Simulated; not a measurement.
# PdMn3N, a composed functional: a self-consistent calculation at fixed positions

Program: an electronic-structure code (development build), plane waves with its own PAW datasets. The cell is strained, with displaced atoms. It was generated, and needn't be a real material.

## Input

Lengths are in Å, energies in eV and positions fractional. Keys for the starting density, mixing and convergence are left out.

```yaml
crystal:
  lattice:
    - [3.808063, 0.005324, -0.042753]
    - [0.005324, 3.820801, 0.019325]
    - [-0.042753, 0.019325, 3.837004]
  atoms:
    - { symbol: Pd, position: [0.009867, 0.052156, 0.97379], spin: 1.0 }
    - { symbol: Mn, position: [0.003695, 0.529359, 0.472562], spin: 4.5 }
    - { symbol: Mn, position: [0.476936, 0.01297, 0.524925], spin: 4.5 }
    - { symbol: Mn, position: [0.464184, 0.535492, 0.042338], spin: 4.5 }
    - { symbol: "N", position: [0.507459, 0.459837, 0.517947] }
kpoints:
  mp_grid: { grid: [5, 5, 5], shift: [0, 0, 0] }
magnetization:
  spin_polarized: true
scf:
  occupations: { method: fermi_dirac, width: 0.0168 }
hamiltonian:
  pseudopotentials: { kind: paw }
  xc: { exchange: pbe, correlation: pbe, exx: { coeff: 0.334 } }
basis:
  ecutwfc: 420
```

## Result

- Free energy: -19054.3362 eV per cell, -3810.8672 eV per atom (its zero depends on the PAW datasets)
- Energy extrapolated to zero smearing: -19054.3361 eV per cell
- Valence electrons: 68
- k-points at the start of the run: 63
- Spin: collinear
- Total spin moment of the cell: about 3.8 μB

Electrons near each atom are the smooth valence density's integral over a sphere (radii in Å: Pd 1.40, Mn 1.40, N 1.02). The spheres may overlap, only waves up to 11 Å⁻¹ are summed, and the values aren't ionic charges. The spin moments are the program's own, from other spheres that don't overlap.

| Atom | Electrons | Spin moment, μB |
|---|---|---|
| Pd 1 | 17.71 | 0.10 |
| Mn 2 | 15.09 | 3.44 |
| Mn 3 | 15.36 | 3.08 |
| Mn 4 | 15.12 | -3.33 |
| N 5 | 5.46 | -0.04 |

Long-wave Fourier components of the smooth valence density, as its integral over the cell times exp(-iG·r), in electrons:

| h k l | d, Å | Re | Im |
|---|---|---|---|
| 0 0 1 | 3.836 | -2.21 | -0.58 |
| 0 1 0 | 3.821 | -2.10 | -1.62 |
| 1 0 0 | 3.807 | -1.55 | -5.27 |
| 1 0 -1 | 2.733 | 4.84 | -2.06 |
| 0 1 1 | 2.721 | 5.42 | 5.52 |
| 1 1 0 | 2.701 | 3.47 | -1.99 |
| 0 1 -1 | 2.693 | 2.06 | -8.41 |
| 1 -1 0 | 2.693 | 3.02 | 2.29 |
| 1 0 1 | 2.673 | 4.07 | -0.56 |
| 1 -1 -1 | 2.228 | 28.3 | 9.81 |
| 1 1 -1 | 2.217 | 28.6 | -4.36 |
| 1 1 1 | 2.199 | 30.1 | -5.34 |
| 1 -1 1 | 2.181 | 29.2 | 9.18 |
| 0 0 2 | 1.918 | 28.3 | -1.64 |

This state isn't known to be the ground state.
